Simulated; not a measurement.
# S4Fe2, r2SCAN: a self-consistent calculation at fixed positions

Program: an electronic-structure code (development build), plane waves with its own PAW datasets. The cell is a known structure type with other elements put in, at an estimated volume. It was generated, and needn't be a real material.

## Input

Lengths are in Å, energies in eV and positions fractional. Keys for the starting density, mixing and convergence are left out.

```yaml
crystal:
  lattice:
    - [1.504621, 2.606079, 0.0]
    - [-1.504621, 2.606079, 0.0]
    - [0.0, 0.0, 11.806335]
  atoms:
    - { symbol: S, position: [0.3333, 0.3334, 0.625] }
    - { symbol: S, position: [0.6666, 0.6667, 0.125] }
    - { symbol: S, position: [0.3333, 0.3334, 0.875] }
    - { symbol: S, position: [0.6667, 0.6667, 0.375] }
    - { symbol: Fe, position: [0.3333, 0.3334, 0.25] }
    - { symbol: Fe, position: [0.6666, 0.6667, 0.75] }
kpoints:
  mp_grid: { grid: [7, 7, 2], shift: [0.0, 0.0, 0.0] }
magnetization:
  spin_polarized: false
scf:
  occupations: { method: methfessel_paxton, width: 0.0248 }
  lower_state_search: "off"
hamiltonian:
  pseudopotentials: { kind: paw }
  xc: r2scan
basis:
  ecutwfc: 500
```

## Result

- Free energy: -12595.2382 eV per cell, -2099.2064 eV per atom (its zero depends on the PAW datasets)
- Energy extrapolated to zero smearing: -12595.2379 eV per cell
- Valence electrons: 56
- k-points at the start of the run: 50
- Spin: not polarised

Electrons near each atom are the smooth valence density's integral over a sphere (radii in Å: S 1.32, Fe 1.40). The spheres may overlap, only waves up to 11 Å⁻¹ are summed, and the values aren't ionic charges.

| Atom | Electrons |
|---|---|
| S 1 | 5.38 |
| S 2 | 5.38 |
| S 3 | 5.38 |
| S 4 | 5.38 |
| Fe 5 | 16.33 |
| Fe 6 | 16.33 |

Long-wave Fourier components of the smooth valence density, as the integral over the cell of the density times exp(-iG·r), in electrons:

| h k l | d, Å | Re | Im |
|---|---|---|---|
| 0 0 2 | 5.903 | -28.9 | 0.00 |
| 0 0 4 | 2.952 | 12.8 | 0.00 |
| 0 1 0 | 2.606 | -14.5 | 0.00 |
| 1 0 0 | 2.606 | -14.5 | 0.00 |
| 1 1 0 | 2.606 | -14.5 | 0.00 |
| 0 1 1 | 2.545 | -13.3 | 0.00 |
| 0 1 -1 | 2.545 | 13.3 | 0.00 |
| 1 0 1 | 2.545 | -13.3 | -0.01 |
| 1 0 -1 | 2.545 | 13.3 | 0.00 |
| 1 1 1 | 2.545 | 13.3 | 0.00 |
| 1 1 -1 | 2.545 | -13.3 | 0.00 |
| 0 1 2 | 2.384 | 9.79 | 0.00 |
| 0 1 -2 | 2.384 | 9.79 | 0.00 |
| 1 0 2 | 2.384 | 9.79 | 0.00 |

This state isn't known to be the ground state. Spin polarisation was switched off, and a magnetic state may lie much lower.
